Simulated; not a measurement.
# Mn2Sb2S4Br2, a composed functional: a self-consistent calculation at fixed positions

Program: an electronic-structure code (development build), plane waves with its own PAW datasets. The cell is strained, with displaced atoms. It was generated, and needn't be a real material.

## Input

Lengths are in Å, energies in eV and positions fractional. Keys for the starting density, mixing and convergence are left out.

```yaml
crystal:
  lattice:
    - [-0.035247, 3.947848, 0.018292]
    - [6.197102, -2.031903, -0.161388]
    - [0.393515, -0.047054, -9.389777]
  atoms:
    - { symbol: Mn, position: [0.999246, 0.025918, 0.508654] }
    - { symbol: Sb, position: [0.307919, 0.586719, 0.784934] }
    - { symbol: Sb, position: [0.744024, 0.401172, 0.208981] }
    - { symbol: S, position: [0.991296, 0.847232, 0.733463] }
    - { symbol: S, position: [0.091766, 0.242677, 0.250009] }
    - { symbol: Br, position: [0.374945, 0.725471, 0.449407] }
    - { symbol: Br, position: [0.556598, 0.257663, 0.585979] }
    - { symbol: S, position: [0.344961, 0.723949, 0.042406] }
    - { symbol: S, position: [0.648579, 0.293223, 0.942682] }
    - { symbol: Mn, position: [0.992819, 0.99214, 0.994715] }
kpoints:
  mp_grid: { grid: [5, 3, 2], shift: [0.5, 0.0, 0.5] }
magnetization:
  spin_polarized: false
scf:
  occupations: { method: cold, width: 0.114 }
  lower_state_search: "off"
hamiltonian:
  pseudopotentials: { kind: paw }
  xc: { exchange: r2scan, correlation: pbe }
basis:
  ecutwfc: 500
```

## Result

- Free energy: -30010.0651 eV per cell, -3001.0065 eV per atom (its zero depends on the PAW datasets)
- Energy extrapolated to zero smearing: -30010.0697 eV per cell
- Valence electrons: 98
- k-points at the start of the run: 15
- Spin: not polarised

Electrons near each atom are the smooth valence density's integral over a sphere (radii in Å: Mn 1.40, Sb 1.40, S 1.32, Br 1.40). The spheres may overlap, only waves up to 11 Å⁻¹ are summed, and the values aren't ionic charges.

| Atom | Electrons |
|---|---|
| Mn 1 | 14.17 |
| Sb 2 | 12.87 |
| Sb 3 | 13.43 |
| S 4 | 5.43 |
| S 5 | 5.89 |
| Br 6 | 6.09 |
| Br 7 | 6.18 |
| S 8 | 5.28 |
| S 9 | 5.26 |
| Mn 10 | 13.87 |

Long-wave Fourier components of the smooth valence density, as its integral over the cell times exp(-iG·r), in electrons:

| h k l | d, Å | Re | Im |
|---|---|---|---|
| 0 0 1 | 9.377 | 4.94 | 3.13 |
| 0 1 0 | 6.167 | 5.22 | -3.10 |
| 0 1 1 | 5.317 | -19.8 | 4.64 |
| 0 1 -1 | 5.002 | 8.02 | -1.18 |
| 0 0 2 | 4.689 | 9.39 | -2.94 |
| 0 1 2 | 3.858 | 27.8 | 0.58 |
| 1 -1 0 | 3.779 | 11.5 | 2.58 |
| 1 0 0 | 3.740 | 15.0 | -1.96 |
| 0 1 -2 | 3.619 | 40.1 | 2.44 |
| 1 -1 -1 | 3.541 | 4.91 | -6.38 |
| 1 0 1 | 3.488 | 14.0 | -0.53 |
| 1 -1 1 | 3.471 | -10.9 | 2.90 |
| 1 0 -1 | 3.460 | -12.8 | 4.84 |
| 0 0 3 | 3.126 | -9.29 | 3.46 |

This state isn't known to be the ground state.
